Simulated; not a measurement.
# YH, PBE: a self-consistent calculation at fixed positions

Program: an electronic-structure code (development build), plane waves with its own PAW datasets. The system is an isolated atom, molecule or cluster in a periodic box.

## Input

Lengths are in Å, energies in eV and positions fractional. Keys for the starting density, mixing and convergence are left out.

```yaml
crystal:
  lattice:
    - [7.257104, 0.0, 0.0]
    - [0.0, 9.472924, 0.0]
    - [0.0, 0.0, 8.184788]
  atoms:
    - { symbol: "Y", position: [0.853763, 0.025221, 0.629955] }
    - { symbol: H, position: [0.722496, 0.930561, 0.798082] }
kpoints:
  mp_grid: { grid: [1, 1, 1], shift: [0.0, 0.0, 0.0] }
magnetization:
  spin_polarized: false
scf:
  occupations: { method: fermi_dirac }
  lower_state_search: "off"
hamiltonian:
  pseudopotentials: { kind: paw }
  xc: pbe
basis:
  ecutwfc: 420
```

## Result

- Free energy: -3861.0633 eV per cell, -1930.5316 eV per atom (its zero depends on the PAW datasets)
- Energy extrapolated to zero smearing: -3861.0517 eV per cell
- Valence electrons: 12
- k-points at the start of the run: 1
- Spin: not polarised

Electrons near each atom are the smooth valence density's integral over a sphere (radii in Å: Y 1.40, H 0.66). The spheres may overlap, only waves up to 11 Å⁻¹ are summed, and the values aren't ionic charges.

| Atom | Electrons |
|---|---|
| Y 1 | 8.70 |
| H 2 | 0.68 |

Long-wave Fourier components of the smooth valence density, as its integral over the cell times exp(-iG·r), in electrons:

| h k l | d, Å | Re | Im |
|---|---|---|---|
| 0 1 0 | 9.473 | 10.6 | -1.04 |
| 0 0 1 | 8.185 | -6.08 | 7.93 |
| 1 0 0 | 7.257 | 5.21 | 8.26 |
| 0 1 1 | 6.193 | -4.90 | 8.17 |
| 0 1 -1 | 6.193 | -6.09 | -6.07 |
| 1 1 0 | 5.761 | 5.34 | 6.62 |
| 1 -1 0 | 5.761 | 4.16 | 8.29 |
| 1 0 1 | 5.430 | -9.01 | -0.65 |
| 1 0 -1 | 5.430 | 2.30 | -7.48 |
| 0 2 0 | 4.737 | 7.82 | -1.51 |
| 1 1 1 | 4.711 | -8.39 | 0.08 |
| 1 1 -1 | 4.711 | 0.62 | -6.76 |
| 1 -1 1 | 4.711 | -8.06 | -1.30 |
| 1 -1 -1 | 4.711 | 3.47 | -6.99 |

This state isn't known to be the ground state.
